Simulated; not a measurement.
# LaSe, r2SCAN with spin-orbit coupling: a self-consistent calculation at fixed positions

Program: an electronic-structure code (development build), plane waves with its own PAW datasets. The cell is a known structure type with other elements put in, then strained and with its atoms displaced. It was generated, and needn't be a real material.

## Input

Lengths are in Å, energies in eV and positions fractional. Keys for the starting density, mixing and convergence are left out.

```yaml
crystal:
  lattice:
    - [0.038405, 3.057638, 3.097705]
    - [3.030944, 0.024188, 3.111922]
    - [2.997645, 3.038556, 0.057487]
  atoms:
    - { symbol: La, position: [0.026428, 0.015101, 0.979645] }
    - { symbol: Se, position: [0.540205, 0.488453, 0.425625] }
kpoints:
  mp_grid: { grid: [5, 5, 5], shift: [0.0, 0.5, 0.5] }
magnetization:
  noncollinear: true
  spin_orbit: true
scf:
  occupations: { method: gaussian, width: 0.0446 }
hamiltonian:
  pseudopotentials: { kind: paw_fr }
  xc: r2scan
basis:
  ecutwfc: 500
```

## Result

- Free energy: -11729.7065 eV per cell, -5864.8533 eV per atom (its zero depends on the PAW datasets)
- Energy extrapolated to zero smearing: -11729.7057 eV per cell
- Valence electrons: 27
- k-points at the start of the run: 63
- Spin: spinor wavefunctions, with every site's spin moment under 0.01 μB

Electrons near each atom are the smooth valence density's integral over a sphere (radii in Å: La 1.40, Se 1.40). The spheres may overlap, only waves up to 11 Å⁻¹ are summed, and the values aren't ionic charges.

| Atom | Electrons |
|---|---|
| La 1 | 8.25 |
| Se 2 | 15.26 |

Long-wave Fourier components of the smooth valence density, as the integral over the cell of the density times exp(-iG·r), in electrons:

| h k l | d, Å | Re | Im |
|---|---|---|---|
| 1 1 1 | 3.550 | -6.50 | -4.13 |
| 0 1 0 | 3.514 | -6.96 | -1.36 |
| 1 0 0 | 3.491 | -6.65 | 2.17 |
| 0 0 1 | 3.463 | -5.72 | -4.76 |
| 1 1 0 | 3.075 | 15.0 | -3.07 |
| 1 0 1 | 3.036 | 14.8 | 2.19 |
| 0 1 1 | 2.994 | 13.3 | 5.75 |
| 2 1 1 | 2.176 | 10.3 | -0.26 |
| 1 2 1 | 2.171 | 9.70 | 2.56 |
| 0 1 -1 | 2.145 | 9.47 | -3.61 |
| 1 1 2 | 2.133 | 7.79 | 5.68 |
| 1 -1 0 | 2.130 | 9.56 | -2.77 |
| 1 0 -1 | 2.120 | 7.83 | -5.93 |
| 2 2 1 | 1.867 | -6.17 | -1.20 |

This state isn't known to be the ground state.
